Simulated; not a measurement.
# GdCo2Si2, PBE: a self-consistent calculation at fixed positions

Program: an electronic-structure code (development build), plane waves with its own PAW datasets. The cell is a known structure type with other elements put in, then strained and with its atoms displaced. It was generated, and needn't be a real material.

## Input

Lengths are in Å, energies in eV and positions fractional. Keys for the starting density, mixing and convergence are left out.

```yaml
crystal:
  lattice:
    - [2.050822, 3.558302, 0.001502]
    - [-2.062573, 3.565087, 0.000228]
    - [0.002021, 0.001583, 6.522986]
  atoms:
    - { symbol: Gd, position: [0.00054, 0.019898, 0.995675] }
    - { symbol: Co, position: [0.303099, 0.306772, 0.644453] }
    - { symbol: Co, position: [0.682294, 0.678062, 0.352175] }
    - { symbol: Si, position: [0.355624, 0.308447, 0.268554] }
    - { symbol: Si, position: [0.658517, 0.684524, 0.714079] }
kpoints:
  mp_grid: { grid: [5, 5, 3], shift: [0.5, 0.5, 0.0] }
magnetization:
  spin_polarized: false
scf:
  occupations: { method: fermi_dirac }
  lower_state_search: "off"
hamiltonian:
  pseudopotentials: { kind: paw }
  xc: pbe
basis:
  ecutwfc: 420
```

## Result

- Free energy: -20850.3113 eV per cell, -4170.0623 eV per atom (its zero depends on the PAW datasets)
- Energy extrapolated to zero smearing: -20849.8303 eV per cell
- Valence electrons: 60
- k-points at the start of the run: 38
- Spin: not polarised

Electrons near each atom are the smooth valence density's integral over a sphere (radii in Å: Gd 1.40, Co 1.39, Si 1.40). The spheres may overlap, only waves up to 11 Å⁻¹ are summed, and the values aren't ionic charges.

| Atom | Electrons |
|---|---|
| Gd 1 | 15.81 |
| Co 2 | 16.61 |
| Co 3 | 16.60 |
| Si 4 | 3.40 |
| Si 5 | 3.47 |

Long-wave Fourier components of the smooth valence density, as its integral over the cell times exp(-iG·r), in electrons:

| h k l | d, Å | Re | Im |
|---|---|---|---|
| 0 0 1 | 6.523 | -4.63 | 0.16 |
| 0 1 0 | 3.567 | 0.02 | -2.05 |
| 1 1 0 | 3.562 | -9.09 | -3.32 |
| 1 0 0 | 3.557 | 0.04 | -0.42 |
| 0 0 2 | 3.261 | 1.81 | 0.18 |
| 0 1 -1 | 3.130 | 0.33 | -2.21 |
| 0 1 1 | 3.129 | 33.6 | 0.21 |
| 1 1 1 | 3.127 | 9.60 | -1.38 |
| 1 1 -1 | 3.125 | 34.3 | 0.59 |
| 1 0 1 | 3.124 | 33.8 | 1.64 |
| 1 0 -1 | 3.122 | -0.31 | -1.02 |
| 0 1 -2 | 2.407 | 30.2 | -0.91 |
| 0 1 2 | 2.407 | -8.18 | -1.69 |
| 1 1 2 | 2.406 | 27.6 | 1.62 |

This state isn't known to be the ground state.
